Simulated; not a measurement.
# Pt3In, PBEsol: a self-consistent calculation at fixed positions

Program: an electronic-structure code (development build), plane waves with its own PAW datasets. The cell is a known structure type with other elements put in, at an estimated volume, with no exact symmetry. It was generated, and needn't be a real material.

## Input

Lengths are in Å, energies in eV and positions fractional. Keys for the starting density, mixing and convergence are left out.

```yaml
crystal:
  lattice:
    - [4.05051307, -0.00215722, 0.01839096]
    - [-0.00215722, 4.07075663, 0.0110183]
    - [0.01839096, 0.0110183, 4.0107404]
  atoms:
    - { symbol: Pt, position: [0.52287, 0.484729, 0.0404] }
    - { symbol: Pt, position: [0.993243, 0.494076, 0.460995] }
    - { symbol: Pt, position: [0.523758, 0.00616, 0.498178] }
    - { symbol: In, position: [0.934447, 0.948533, 0.023791] }
kpoints:
  mp_grid: { grid: [5, 5, 5], shift: [0.0, 0.0, 0.5] }
magnetization:
  spin_polarized: false
scf:
  occupations: { method: methfessel_paxton, width: 0.0103 }
  lower_state_search: "off"
hamiltonian:
  pseudopotentials: { kind: paw }
  xc: pbesol
basis:
  ecutwfc: 420
```

## Result

- Free energy: -42677.0443 eV per cell, -10669.2611 eV per atom (its zero depends on the PAW datasets)
- Energy extrapolated to zero smearing: -42677.0444 eV per cell
- Valence electrons: 67
- k-points at the start of the run: 63
- Spin: not polarised

Electrons near each atom are the smooth valence density's integral over a sphere (radii in Å: Pt 1.40, In 1.40). The spheres may overlap, only waves up to 11 Å⁻¹ are summed, and the values aren't ionic charges.

| Atom | Electrons |
|---|---|
| Pt 1 | 17.12 |
| Pt 2 | 17.08 |
| Pt 3 | 17.07 |
| In 4 | 11.85 |

Long-wave Fourier components of the smooth valence density, as its integral over the cell times exp(-iG·r), in electrons:

| h k l | d, Å | Re | Im |
|---|---|---|---|
| 0 1 0 | 4.071 | -4.56 | 0.68 |
| 1 0 0 | 4.050 | -4.64 | 8.29 |
| 0 0 1 | 4.011 | -4.26 | -8.18 |
| 1 -1 0 | 2.873 | -3.43 | -0.73 |
| 1 1 0 | 2.870 | -4.84 | 5.50 |
| 0 1 1 | 2.865 | -3.54 | 6.06 |
| 1 0 1 | 2.863 | -2.25 | 1.52 |
| 0 1 -1 | 2.849 | -3.53 | -1.87 |
| 1 0 -1 | 2.837 | -4.08 | 3.14 |
| 1 1 1 | 2.345 | 28.4 | 1.96 |
| 1 -1 1 | 2.338 | 28.9 | -2.99 |
| 1 -1 -1 | 2.333 | 29.6 | -1.45 |
| 1 1 -1 | 2.322 | 27.3 | 3.14 |
| 0 2 0 | 2.035 | 23.4 | 4.13 |

This state isn't known to be the ground state.
